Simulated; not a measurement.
# Be3F6, RPBE: a self-consistent calculation at fixed positions

Program: an electronic-structure code (development build), plane waves with its own PAW datasets. The cell matches entry 1531931 of the Crystallography Open Database, at 1.049 times its volume per atom.

## Input

Lengths are in Å, energies in eV and positions fractional. Keys for the starting density, mixing and convergence are left out.

```yaml
crystal:
  lattice:
    - [2.489092, 4.311229, 0.0]
    - [-2.489092, 4.311229, 0.0]
    - [0.0, 0.0, 5.465842]
  atoms:
    - { symbol: Be, position: [0.5, 0.5, 0.0] }
    - { symbol: Be, position: [0.5, 0.0, 0.33333] }
    - { symbol: Be, position: [0.0, 0.5, 0.66667] }
    - { symbol: F, position: [0.211, 0.211, 0.5] }
    - { symbol: F, position: [0.789, 0.422, 0.83333] }
    - { symbol: F, position: [0.578, 0.211, 0.16667] }
    - { symbol: F, position: [0.789, 0.789, 0.5] }
    - { symbol: F, position: [0.211, 0.578, 0.83333] }
    - { symbol: F, position: [0.422, 0.789, 0.16667] }
kpoints:
  mp_grid: { grid: [4, 4, 4], shift: [0.0, 0.0, 0.5] }
magnetization:
  spin_polarized: false
scf:
  occupations: { method: fermi_dirac }
  lower_state_search: "off"
hamiltonian:
  pseudopotentials: { kind: paw }
  xc: rpbe
basis:
  ecutwfc: 420
```

## Result

- Free energy: -5156.3145 eV per cell, -572.9238 eV per atom (its zero depends on the PAW datasets)
- Energy extrapolated to zero smearing: -5156.3145 eV per cell
- Valence electrons: 48
- k-points at the start of the run: 8
- Spin: not polarised

Electrons near each atom are the smooth valence density's integral over a sphere (radii in Å: Be 1.31, F 0.96). The spheres may overlap, only waves up to 11 Å⁻¹ are summed, and the values aren't ionic charges.

| Atom | Electrons |
|---|---|
| Be 1 | 5.14 |
| Be 2 | 5.14 |
| Be 3 | 5.14 |
| F 4 | 6.82 |
| F 5 | 6.82 |
| F 6 | 6.82 |
| F 7 | 6.82 |
| F 8 | 6.82 |
| F 9 | 6.82 |

Long-wave Fourier components of the smooth valence density, as its integral over the cell times exp(-iG·r), in electrons:

| h k l | d, Å | Re | Im |
|---|---|---|---|
| 0 1 0 | 4.311 | -5.81 | 0.00 |
| 1 0 0 | 4.311 | -5.81 | 0.00 |
| 1 1 0 | 4.311 | -5.81 | 0.00 |
| 0 1 1 | 3.385 | -7.10 | -12.3 |
| 0 1 -1 | 3.385 | -7.10 | 12.3 |
| 1 0 1 | 3.385 | -7.10 | 12.3 |
| 1 0 -1 | 3.385 | -7.10 | -12.3 |
| 1 1 1 | 3.385 | 14.2 | 0.00 |
| 1 1 -1 | 3.385 | 14.2 | 0.00 |
| 1 2 0 | 2.489 | -3.49 | 0.00 |
| 1 -1 0 | 2.489 | -3.49 | 0.00 |
| 2 1 0 | 2.489 | -3.49 | 0.00 |
| 0 1 2 | 2.308 | 5.05 | -8.75 |
| 0 1 -2 | 2.308 | 5.05 | 8.75 |

This state isn't known to be the ground state.
